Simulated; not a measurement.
# Nd2Bi4O8Br2I, a composed functional: a self-consistent calculation at fixed positions

Program: an electronic-structure code (development build), plane waves with its own PAW datasets. The cell is a crystal's, with a point defect. It was generated, and needn't be a real material.

## Input

Lengths are in Å, energies in eV and positions fractional. Keys for the starting density, mixing and convergence are left out.

```yaml
crystal:
  lattice:
    - [8.248335, -0.015623, 0.032551]
    - [-0.007812, 4.13631, 0.004459]
    - [4.162371, 0.002654, 9.663327]
  atoms:
    - { symbol: Nd, position: [0.000713, 0.008098, 0.997285], spin: 3.0 }
    - { symbol: Nd, position: [0.507347, 0.974876, 0.992724], spin: 3.0 }
    - { symbol: Bi, position: [0.390684, 0.467021, 0.718145] }
    - { symbol: Bi, position: [0.883093, 0.505813, 0.732998] }
    - { symbol: Bi, position: [0.094037, 0.526757, 0.281508] }
    - { symbol: Bi, position: [0.602592, 0.493263, 0.269056] }
    - { symbol: O, position: [0.323508, 0.007033, 0.840954] }
    - { symbol: O, position: [0.815688, 0.011908, 0.840834] }
    - { symbol: O, position: [0.068071, 0.498344, 0.854081] }
    - { symbol: O, position: [0.589377, 0.512592, 0.830452] }
    - { symbol: O, position: [0.171365, 0.012308, 0.163593] }
    - { symbol: O, position: [0.667638, 0.989149, 0.169774] }
    - { symbol: O, position: [0.422734, 0.508923, 0.163882] }
    - { symbol: O, position: [0.918784, 0.52043, 0.158281] }
    - { symbol: Br, position: [0.257595, 0.004335, 0.489379] }
    - { symbol: Br, position: [0.750926, 0.994431, 0.505175] }
    - { symbol: I, position: [0.226846, 0.539081, 0.558063] }
kpoints:
  mp_grid: { grid: [3, 4, 2], shift: [0.0, 0.0, 0.5] }
magnetization:
  spin_polarized: true
scf:
  occupations: { method: fermi_dirac, width: 0.1431 }
hamiltonian:
  pseudopotentials: { kind: paw }
  xc: { exchange: r2scan, correlation: pbesol }
basis:
  ecutwfc: 500
```

## Result

- Free energy: -82108.6516 eV per cell, -4829.9207 eV per atom (its zero depends on the PAW datasets)
- Energy extrapolated to zero smearing: -82108.5424 eV per cell
- Valence electrons: 167
- k-points at the start of the run: 12
- Spin: collinear
- Total spin moment of the cell: about 6.1 μB

Electrons near each atom are the smooth valence density's integral over a sphere (radii in Å: Nd 1.40, Bi 1.40, O 0.95, Br 1.40, I 1.40). The spheres may overlap, only waves up to 11 Å⁻¹ are summed, and the values aren't ionic charges. The spin moments are the program's own, from other spheres that don't overlap.

| Atom | Electrons | Spin moment, μB |
|---|---|---|
| Nd 1 | 11.31 | 2.96 |
| Nd 2 | 11.31 | 2.96 |
| Bi 3 | 12.72 | 0.00 |
| Bi 4 | 12.74 | 0.00 |
| Bi 5 | 12.52 | 0.00 |
| Bi 6 | 12.65 | 0.00 |
| O 7 | 5.64 | -0.01 |
| O 8 | 5.67 | -0.02 |
| O 9 | 5.67 | -0.02 |
| O 10 | 5.68 | -0.02 |
| O 11 | 5.62 | -0.01 |
| O 12 | 5.66 | -0.01 |
| O 13 | 5.65 | -0.01 |
| O 14 | 5.63 | -0.02 |
| Br 15 | 7.05 | 0.00 |
| Br 16 | 6.08 | 0.00 |
| I 17 | 16.11 | 0.00 |

Long-wave Fourier components of the smooth valence density, as its integral over the cell times exp(-iG·r), in electrons:

| h k l | d, Å | Re | Im |
|---|---|---|---|
| 0 0 1 | 9.647 | 14.1 | 5.84 |
| 1 0 1 | 7.606 | 3.20 | 15.6 |
| 1 0 0 | 7.562 | 1.87 | -12.5 |
| 1 0 2 | 5.091 | -5.70 | -10.6 |
| 1 0 -1 | 5.052 | -4.30 | 14.0 |
| 0 0 2 | 4.823 | -21.9 | -6.57 |
| 0 1 0 | 4.136 | -26.0 | 4.23 |
| 2 0 1 | 4.124 | -1.04 | -6.30 |
| 0 1 1 | 3.805 | 27.8 | -5.44 |
| 2 0 2 | 3.803 | 2.48 | 5.29 |
| 0 1 -1 | 3.799 | 22.6 | 2.51 |
| 2 0 0 | 3.781 | 5.69 | -3.67 |
| 1 -1 1 | 3.638 | -0.28 | -8.48 |
| 1 -1 0 | 3.636 | -3.54 | 8.58 |

This state isn't known to be the ground state. An open f shell has many self-consistent states, and a run often ends in a higher one.
